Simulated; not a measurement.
# Cd2GaPdS4Ag4Pb2, r2SCAN: a self-consistent calculation at fixed positions

Program: an electronic-structure code (development build), plane waves with its own PAW datasets. The cell is a stack of two films. It was generated, and needn't be a real material.

## Input

Lengths are in Å, energies in eV and positions fractional. Keys for the starting density, mixing and convergence are left out.

```yaml
crystal:
  lattice:
    - [5.793344, 0.007711, 0.001463]
    - [2.904256, 5.638392, 0.294112]
    - [0.002666, 0.543795, 11.118]
  atoms:
    - { symbol: Cd, position: [0.291931, 0.367005, 0.476881] }
    - { symbol: Cd, position: [0.898592, 0.151229, 0.22803] }
    - { symbol: Ga, position: [0.202848, 0.540567, 0.095888] }
    - { symbol: Pd, position: [0.612002, 0.741925, 0.354178] }
    - { symbol: S, position: [0.702861, 0.059063, 0.418399] }
    - { symbol: S, position: [0.013547, 0.440573, 0.278353] }
    - { symbol: S, position: [0.307212, 0.846996, 0.158755] }
    - { symbol: S, position: [0.609692, 0.230842, 0.034939] }
    - { symbol: Ag, position: [0.452279, 0.02936, 0.625625] }
    - { symbol: Ag, position: [0.605306, 0.211569, 0.83497] }
    - { symbol: Ag, position: [0.434048, 0.548142, 0.623013] }
    - { symbol: Ag, position: [0.945971, 0.051095, 0.630125] }
    - { symbol: Pb, position: [0.94062, 0.533958, 0.78494] }
    - { symbol: Pb, position: [0.281352, 0.878906, 0.892042] }
kpoints:
  mp_grid: { grid: [4, 3, 2], shift: [0.0, 0.0, 0.5] }
magnetization:
  spin_polarized: false
scf:
  occupations: { method: gaussian, width: 0.0377 }
  lower_state_search: "off"
hamiltonian:
  pseudopotentials: { kind: paw }
  xc: r2scan
basis:
  ecutwfc: 500
```

## Result

- Free energy: -85191.7861 eV per cell, -6085.1276 eV per atom (its zero depends on the PAW datasets)
- Energy extrapolated to zero smearing: -85191.7805 eV per cell
- Valence electrons: 199
- k-points at the start of the run: 12
- Spin: not polarised

Electrons near each atom are the smooth valence density's integral over a sphere (radii in Å: Cd 1.40, Ga 1.40, Pd 1.40, S 1.32, Ag 1.40, Pb 1.40). The spheres may overlap, only waves up to 11 Å⁻¹ are summed, and the values aren't ionic charges.

| Atom | Electrons |
|---|---|
| Cd 1 | 18.96 |
| Cd 2 | 18.85 |
| Ga 3 | 11.80 |
| Pd 4 | 17.09 |
| S 5 | 5.35 |
| S 6 | 5.41 |
| S 7 | 5.28 |
| S 8 | 5.39 |
| Ag 9 | 18.08 |
| Ag 10 | 18.10 |
| Ag 11 | 18.04 |
| Ag 12 | 17.93 |
| Pb 13 | 11.85 |
| Pb 14 | 11.84 |

Long-wave Fourier components of the smooth valence density, as its integral over the cell times exp(-iG·r), in electrons:

| h k l | d, Å | Re | Im |
|---|---|---|---|
| 0 0 1 | 11.075 | -30.1 | 19.1 |
| 0 1 0 | 5.614 | 7.44 | -22.3 |
| 0 0 2 | 5.537 | -16.3 | -15.5 |
| 0 1 1 | 5.224 | 5.45 | 11.4 |
| 1 1 0 | 5.154 | 16.3 | 15.7 |
| 1 0 0 | 5.143 | -21.1 | -7.07 |
| 0 1 -1 | 4.815 | -8.59 | -4.57 |
| 1 1 1 | 4.758 | 1.57 | 4.45 |
| 1 0 -1 | 4.748 | 10.5 | 21.5 |
| 1 1 -1 | 4.592 | 27.5 | -5.15 |
| 1 0 1 | 4.585 | 23.1 | -17.4 |
| 0 1 2 | 4.157 | -16.8 | -4.84 |
| 1 1 2 | 3.863 | -2.31 | -2.50 |
| 1 0 -2 | 3.858 | -0.07 | -23.7 |

This state isn't known to be the ground state.
